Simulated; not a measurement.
# TiB2, r2SCANh: a self-consistent calculation at fixed positions

Program: an electronic-structure code (development build), plane waves with its own PAW datasets. The cell is a known structure type with other elements put in, then strained and with its atoms displaced. It was generated, and needn't be a real material.

## Input

Lengths are in Å, energies in eV and positions fractional. Keys for the starting density, mixing and convergence are left out.

```yaml
crystal:
  lattice:
    - [-1.888699, 2.054579, -0.001342]
    - [1.865722, -0.023839, 3.887114]
    - [1.860062, 2.028046, -0.009789]
  atoms:
    - { symbol: Ti, position: [0.032559, 0.024879, 0.980933] }
    - { symbol: B, position: [0.324335, 0.627795, 0.697779] }
    - { symbol: B, position: [0.670619, 0.355091, 0.303749] }
kpoints:
  mp_grid: { grid: [5, 3, 5], shift: [0, 0, 0] }
magnetization:
  spin_polarized: false
scf:
  occupations: { method: fermi_dirac }
hamiltonian:
  pseudopotentials: { kind: paw }
  xc: r2scanh
basis:
  ecutwfc: 500
```

## Result

The hybrid ran on the mesh above. Its free energy and density were then corrected to a 7×5×7 mesh, by adding the change that an r2SCAN run showed between the two meshes.

- Free energy: -2815.1961 eV per cell, -938.3987 eV per atom (its zero depends on the PAW datasets)
- Valence electrons: 18
- k-points at the start of the run: 38
- Spin: not polarised

Electrons near each atom are the smooth valence density's integral over a sphere (radii in Å: Ti 1.40, B 1.15). The spheres may overlap, only waves up to 11 Å⁻¹ are summed, and the values aren't ionic charges.

| Atom | Electrons |
|---|---|
| Ti 1 | 11.39 |
| B 2 | 2.62 |
| B 3 | 2.71 |

Long-wave Fourier components of the smooth valence density, as its integral over the cell times exp(-iG·r), in electrons:

| h k l | d, Å | Re | Im |
|---|---|---|---|
| 0 1 0 | 3.891 | 6.24 | -1.53 |
| 1 -1 0 | 2.619 | 5.72 | -0.29 |
| 1 0 0 | 2.618 | 5.37 | -1.37 |
| 0 0 1 | 2.592 | 5.71 | 0.79 |
| 0 1 1 | 2.580 | 5.36 | -0.29 |
| 1 0 1 | 2.041 | 5.92 | -0.39 |
| 0 2 0 | 1.946 | 4.18 | -1.41 |
| 1 -2 0 | 1.897 | 5.00 | 0.41 |
| 1 1 0 | 1.897 | 4.74 | -1.48 |
| 0 1 -1 | 1.891 | 4.83 | -1.13 |
| 0 2 1 | 1.878 | 4.84 | -0.74 |
| 1 -1 -1 | 1.874 | 4.86 | -0.73 |
| 1 -1 1 | 1.812 | 3.72 | 0.33 |
| 1 1 1 | 1.804 | 3.71 | -0.99 |

This state isn't known to be the ground state.
